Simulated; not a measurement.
# Pt2O4, a composed functional: a self-consistent calculation at fixed positions

Program: an electronic-structure code (development build), plane waves with its own PAW datasets. The cell matches entry 1530633 of the Crystallography Open Database, at 1.023 times its volume per atom.

## Input

Lengths are in Å, energies in eV and positions fractional. Keys for the starting density, mixing and convergence are left out.

```yaml
crystal:
  lattice:
    - [4.51774956, 0.0, 0.0]
    - [0.0, 4.57276174, 0.0]
    - [0.0, 0.0, 3.15967408]
  atoms:
    - { symbol: Pt, position: [0.0, 0.0, 0.0] }
    - { symbol: Pt, position: [0.5, 0.5, 0.5] }
    - { symbol: O, position: [0.267, 0.35, 0.0] }
    - { symbol: O, position: [0.733, 0.65, 0.0] }
    - { symbol: O, position: [0.767, 0.15, 0.5] }
    - { symbol: O, position: [0.233, 0.85, 0.5] }
kpoints:
  mp_grid: { grid: [4, 4, 6], shift: [0.0, 0.5, 0.5] }
magnetization:
  spin_polarized: false
scf:
  occupations: { method: gaussian, width: 0.0173 }
  lower_state_search: "off"
hamiltonian:
  pseudopotentials: { kind: paw }
  xc:
    exchange: { pbe: { weight: 1.0, kappa: 0.593, mu: 0.166 } }
    correlation: pbe
basis:
  ecutwfc: 420
```

## Result

- Free energy: -27108.0562 eV per cell, -4518.0094 eV per atom (its zero depends on the PAW datasets)
- Energy extrapolated to zero smearing: -27108.0562 eV per cell
- Valence electrons: 60
- k-points at the start of the run: 18
- Spin: not polarised

Electrons near each atom are the smooth valence density's integral over a sphere (radii in Å: Pt 1.40, O 0.95). The spheres may overlap, only waves up to 11 Å⁻¹ are summed, and the values aren't ionic charges.

| Atom | Electrons |
|---|---|
| Pt 1 | 17.44 |
| Pt 2 | 17.44 |
| O 3 | 5.69 |
| O 4 | 5.69 |
| O 5 | 5.69 |
| O 6 | 5.69 |

Long-wave Fourier components of the smooth valence density, as its integral over the cell times exp(-iG·r), in electrons:

| h k l | d, Å | Re | Im |
|---|---|---|---|
| 1 1 0 | 3.214 | 23.5 | 0.00 |
| 1 -1 0 | 3.214 | 23.5 | 0.00 |
| 0 1 1 | 2.599 | 9.12 | 0.00 |
| 0 1 -1 | 2.599 | 9.12 | 0.00 |
| 1 0 1 | 2.589 | 16.8 | 0.00 |
| 1 0 -1 | 2.589 | 16.8 | 0.00 |
| 0 2 0 | 2.286 | 11.6 | 0.00 |
| 2 0 0 | 2.259 | 2.07 | 0.00 |
| 1 1 1 | 2.253 | -11.0 | 0.00 |
| 1 1 -1 | 2.253 | -11.0 | 0.00 |
| 1 -1 1 | 2.253 | 11.0 | 0.00 |
| 1 -1 -1 | 2.253 | 11.0 | 0.00 |
| 1 2 0 | 2.040 | 11.5 | 0.00 |
| 1 -2 0 | 2.040 | -11.5 | 0.00 |

This state isn't known to be the ground state.
